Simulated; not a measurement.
# Au2Ag2Te8, r2SCAN: a self-consistent calculation at fixed positions

Program: an electronic-structure code (development build), plane waves with its own PAW datasets. The cell is strained, with displaced atoms. It was generated, and needn't be a real material.

## Input

Lengths are in Å, energies in eV and positions fractional. Keys for the starting density, mixing and convergence are left out.

```yaml
crystal:
  lattice:
    - [-3.101735, -0.001252, 8.355948]
    - [-0.000198, 4.521235, -0.000751]
    - [-9.020277, 0.000395, 0.000251]
  atoms:
    - { symbol: Au, position: [0.99862, 0.992904, 0.998062] }
    - { symbol: Au, position: [0.489321, 0.99649, 0.499672] }
    - { symbol: Ag, position: [0.247444, 0.432578, 0.248382] }
    - { symbol: Ag, position: [0.74308, 0.571578, 0.757992] }
    - { symbol: Te, position: [0.989641, 0.045244, 0.711601] }
    - { symbol: Te, position: [0.50214, 0.024852, 0.796593] }
    - { symbol: Te, position: [0.008142, 0.965925, 0.290404] }
    - { symbol: Te, position: [0.502098, 0.95334, 0.200916] }
    - { symbol: Te, position: [0.242453, 0.431326, 0.954297] }
    - { symbol: Te, position: [0.262949, 0.419723, 0.539505] }
    - { symbol: Te, position: [0.768786, 0.588035, 0.050537] }
    - { symbol: Te, position: [0.734656, 0.558914, 0.452396] }
kpoints:
  mp_grid: { grid: [2, 4, 2], shift: [0.5, 0.0, 0.0] }
magnetization:
  spin_polarized: false
scf:
  occupations: { method: fermi_dirac }
  lower_state_search: "off"
hamiltonian:
  pseudopotentials: { kind: paw }
  xc: r2scan
basis:
  ecutwfc: 500
```

## Result

- Free energy: -97494.0662 eV per cell, -8124.5055 eV per atom (its zero depends on the PAW datasets)
- Energy extrapolated to zero smearing: -97494.0206 eV per cell
- Valence electrons: 204
- k-points at the start of the run: 8
- Spin: not polarised

Electrons near each atom are the smooth valence density's integral over a sphere (radii in Å: Au 1.40, Ag 1.40, Te 1.40). The spheres may overlap, only waves up to 11 Å⁻¹ are summed, and the values aren't ionic charges.

| Atom | Electrons |
|---|---|
| Au 1 | 17.93 |
| Au 2 | 17.87 |
| Ag 3 | 18.09 |
| Ag 4 | 18.04 |
| Te 5 | 14.05 |
| Te 6 | 14.03 |
| Te 7 | 14.03 |
| Te 8 | 14.05 |
| Te 9 | 14.02 |
| Te 10 | 14.05 |
| Te 11 | 14.07 |
| Te 12 | 13.98 |

Long-wave Fourier components of the smooth valence density, as its integral over the cell times exp(-iG·r), in electrons:

| h k l | d, Å | Re | Im |
|---|---|---|---|
| 0 0 1 | 8.456 | 2.33 | -0.87 |
| 1 0 0 | 8.356 | -0.68 | -0.56 |
| 1 0 1 | 7.361 | 3.33 | 1.05 |
| 1 0 -1 | 5.119 | 41.2 | 2.87 |
| 0 1 0 | 4.521 | 5.79 | 2.00 |
| 1 0 2 | 4.447 | -1.12 | -2.25 |
| 2 0 1 | 4.403 | -1.16 | 0.93 |
| 0 0 2 | 4.228 | -1.91 | 2.02 |
| 2 0 0 | 4.178 | -0.68 | 1.38 |
| 0 1 1 | 3.987 | 4.54 | 5.08 |
| 0 1 -1 | 3.987 | -2.49 | 2.42 |
| 1 -1 0 | 3.977 | 32.9 | 1.68 |
| 1 1 0 | 3.976 | -32.0 | -1.95 |
| 1 -1 1 | 3.853 | 27.5 | 1.22 |

This state isn't known to be the ground state.
